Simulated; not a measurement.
# PSc, r2SCAN: a self-consistent calculation at fixed positions

Program: an electronic-structure code (development build), plane waves with its own PAW datasets. The cell is a known structure type with other elements put in, at an estimated volume. It was generated, and needn't be a real material.

## Input

Lengths are in Å, energies in eV and positions fractional. Keys for the starting density, mixing and convergence are left out.

```yaml
crystal:
  lattice:
    - [0.0, 2.667573, 2.667573]
    - [2.667573, 0.0, 2.667573]
    - [2.667573, 2.667573, 0.0]
  atoms:
    - { symbol: P, position: [0.5, 0.5, 0.5] }
    - { symbol: Sc, position: [0.0, 0.0, 0.0] }
kpoints:
  mp_grid: { grid: [6, 6, 6], shift: [0.0, 0.0, 0.0] }
magnetization:
  spin_polarized: false
scf:
  occupations: { method: fermi_dirac }
  lower_state_search: "off"
hamiltonian:
  pseudopotentials: { kind: paw }
  xc: r2scan
basis:
  ecutwfc: 500
```

## Result

- Free energy: -2903.1617 eV per cell, -1451.5809 eV per atom (its zero depends on the PAW datasets)
- Energy extrapolated to zero smearing: -2903.1576 eV per cell
- Valence electrons: 16
- k-points at the start of the run: 16
- Spin: not polarised

Electrons near each atom are the smooth valence density's integral over a sphere (radii in Å: P 1.39, Sc 1.40). The spheres may overlap, only waves up to 11 Å⁻¹ are summed, and the values aren't ionic charges.

| Atom | Electrons |
|---|---|
| P 1 | 4.71 |
| Sc 2 | 9.54 |

Long-wave Fourier components of the smooth valence density, as its integral over the cell times exp(-iG·r), in electrons:

| h k l | d, Å | Re | Im |
|---|---|---|---|
| 0 0 1 | 3.080 | 4.45 | 0.00 |
| 0 1 0 | 3.080 | 4.45 | 0.00 |
| 1 0 0 | 3.080 | 4.45 | 0.00 |
| 1 1 1 | 3.080 | 4.45 | 0.00 |
| 0 1 1 | 2.668 | 6.99 | 0.00 |
| 1 0 1 | 2.668 | 6.99 | 0.00 |
| 1 1 0 | 2.668 | 6.99 | 0.00 |
| 0 1 -1 | 1.886 | 3.85 | 0.00 |
| 1 0 -1 | 1.886 | 3.85 | 0.00 |
| 1 1 2 | 1.886 | 3.85 | 0.00 |
| 1 2 1 | 1.886 | 3.85 | 0.00 |
| 1 -1 0 | 1.886 | 3.85 | 0.00 |
| 2 1 1 | 1.886 | 3.85 | 0.00 |
| 0 1 2 | 1.609 | 3.00 | 0.00 |

This state isn't known to be the ground state.
